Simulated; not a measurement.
# B4Lu, a composed functional: a self-consistent calculation at fixed positions

Program: an electronic-structure code (development build), plane waves with its own PAW datasets. The cell is a crystal's, with a point defect. It was generated, and needn't be a real material.

## Input

Lengths are in Å, energies in eV and positions fractional. Keys for the starting density, mixing and convergence are left out.

```yaml
crystal:
  lattice:
    - [1.638208, 2.902546, -4.02855]
    - [-1.574892, 2.861101, -0.003371]
    - [1.680723, 2.917315, 4.055659]
  atoms:
    - { symbol: B, position: [0.429574, 0.319221, 0.911077] }
    - { symbol: B, position: [0.91473, 0.351458, 0.421039] }
    - { symbol: B, position: [0.084874, 0.646166, 0.608076] }
    - { symbol: B, position: [0.588065, 0.678217, 0.067133] }
    - { symbol: Lu, position: [0.004098, 0.975183, 0.01541] }
kpoints:
  mp_grid: { grid: [4, 6, 4], shift: [0.0, 0.0, 0.0] }
magnetization:
  spin_polarized: false
scf:
  occupations: { method: fermi_dirac }
  lower_state_search: "off"
hamiltonian:
  pseudopotentials: { kind: paw }
  xc:
    exchange: { pbe: { weight: 1.0, kappa: 0.55, mu: 0.1476 } }
    correlation: lyp
basis:
  ecutwfc: 420
```

## Result

- Free energy: -15224.3647 eV per cell, -3044.8729 eV per atom (its zero depends on the PAW datasets)
- Energy extrapolated to zero smearing: -15224.3293 eV per cell
- Valence electrons: 37
- k-points at the start of the run: 52
- Spin: not polarised

Electrons near each atom are the smooth valence density's integral over a sphere (radii in Å: B 1.15, Lu 1.40). The spheres may overlap, only waves up to 11 Å⁻¹ are summed, and the values aren't ionic charges.

| Atom | Electrons |
|---|---|
| B 1 | 2.81 |
| B 2 | 2.66 |
| B 3 | 2.74 |
| B 4 | 2.78 |
| Lu 5 | 22.87 |

Long-wave Fourier components of the smooth valence density, as the integral over the cell of the density times exp(-iG·r), in electrons:

| h k l | d, Å | Re | Im |
|---|---|---|---|
| 0 0 1 | 4.690 | 20.9 | -1.38 |
| 1 0 0 | 4.642 | 20.6 | -0.29 |
| 1 0 -1 | 4.042 | 11.9 | 1.55 |
| 1 1 0 | 3.029 | 16.6 | 2.28 |
| 0 1 1 | 3.023 | 17.5 | 1.00 |
| 1 1 1 | 2.885 | 14.3 | 0.58 |
| 1 0 1 | 2.857 | 14.2 | -1.91 |
| 0 1 0 | 2.785 | 13.9 | 2.58 |
| 1 0 -2 | 2.447 | 14.4 | 3.08 |
| 2 0 -1 | 2.427 | 14.7 | 0.28 |
| 0 1 2 | 2.352 | 16.2 | -0.57 |
| 0 0 2 | 2.345 | 15.9 | -2.80 |
| 2 1 0 | 2.344 | 15.9 | 1.41 |
| 2 0 0 | 2.321 | 16.1 | -0.84 |

This state isn't known to be the ground state.
